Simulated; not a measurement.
# Br8Pa2, PBE +U: a self-consistent calculation at fixed positions

Program: an electronic-structure code (development build), plane waves with its own PAW datasets. The cell is strained, with displaced atoms. It was generated, and needn't be a real material.

## Input

Lengths are in Å, energies in eV and positions fractional. Keys for the starting density, mixing and convergence are left out.

```yaml
crystal:
  lattice:
    - [-4.46096, 4.473015, 3.982387]
    - [4.493834, -4.508856, 4.058589]
    - [4.466441, 4.514337, -4.022134]
  atoms:
    - { symbol: Br, position: [0.407338, 0.813724, 0.574139] }
    - { symbol: Br, position: [0.784735, 0.742269, 0.440322] }
    - { symbol: Br, position: [0.735363, 0.780766, 0.954657] }
    - { symbol: Br, position: [0.78139, 0.345142, 0.047147] }
    - { symbol: Br, position: [0.622113, 0.190063, 0.41532] }
    - { symbol: Br, position: [0.177496, 0.636225, 0.954399] }
    - { symbol: Br, position: [0.282527, 0.215237, 0.072703] }
    - { symbol: Br, position: [0.229593, 0.253207, 0.587353] }
    - { symbol: Pa, position: [0.10362, 0.883004, 0.231375] }
    - { symbol: Pa, position: [0.863661, 0.16435, 0.762555] }
kpoints:
  mp_grid: { grid: [3, 3, 3], shift: [0.0, 0.5, 0.0] }
magnetization:
  spin_polarized: false
scf:
  occupations: { method: fermi_dirac, width: 0.0494 }
  lower_state_search: "off"
hamiltonian:
  pseudopotentials: { kind: paw }
  xc: pbe
  hubbard:
    projectors: all-electron-ortho-atomic
    sites: [{ species: Pa, l: f, u_eff: 3.0 }]
basis:
  ecutwfc: 420
```

## Result

- Free energy: -49570.2345 eV per cell, -4957.0234 eV per atom (its zero depends on the PAW datasets)
- Energy extrapolated to zero smearing: -49570.1962 eV per cell
- Valence electrons: 82
- k-points at the start of the run: 14
- Spin: not polarised

Electrons near each atom are the smooth valence density's integral over a sphere (radii in Å: Br 1.40, Pa 1.40). The spheres may overlap, only waves up to 11 Å⁻¹ are summed, and the values aren't ionic charges.

| Atom | Electrons |
|---|---|
| Br 1 | 6.11 |
| Br 2 | 6.07 |
| Br 3 | 6.20 |
| Br 4 | 6.21 |
| Br 5 | 6.12 |
| Br 6 | 6.20 |
| Br 7 | 6.07 |
| Br 8 | 6.12 |
| Pa 9 | 9.62 |
| Pa 10 | 9.60 |

Eigenvalues of the Hubbard occupation matrices (for one spin):

- Pa 9 5f: 0.02 0.03 0.04 0.06 0.07 0.07 0.52
- Pa 10 5f: 0.02 0.03 0.04 0.05 0.06 0.08 0.53

Long-wave Fourier components of the smooth valence density, as its integral over the cell times exp(-iG·r), in electrons:

| h k l | d, Å | Re | Im |
|---|---|---|---|
| 0 0 1 | 6.349 | 3.11 | -0.39 |
| 1 -1 0 | 6.341 | -0.04 | -1.73 |
| 0 1 -1 | 6.019 | -14.6 | 2.00 |
| 0 1 0 | 6.009 | 11.4 | -2.18 |
| 1 0 0 | 5.966 | 8.87 | 2.69 |
| 1 0 -1 | 5.960 | 14.8 | 0.43 |
| 1 -1 1 | 4.494 | -21.1 | -4.96 |
| 1 -1 -1 | 4.480 | 18.3 | 1.91 |
| 1 1 -1 | 4.020 | -0.71 | 2.13 |
| 1 -2 1 | 3.609 | -2.56 | -3.95 |
| 1 -2 0 | 3.603 | 0.19 | -4.20 |
| 0 1 -2 | 3.601 | -2.49 | 4.31 |
| 0 1 1 | 3.594 | 0.46 | -1.91 |
| 1 0 1 | 3.589 | 2.99 | -0.60 |

This state isn't known to be the ground state.
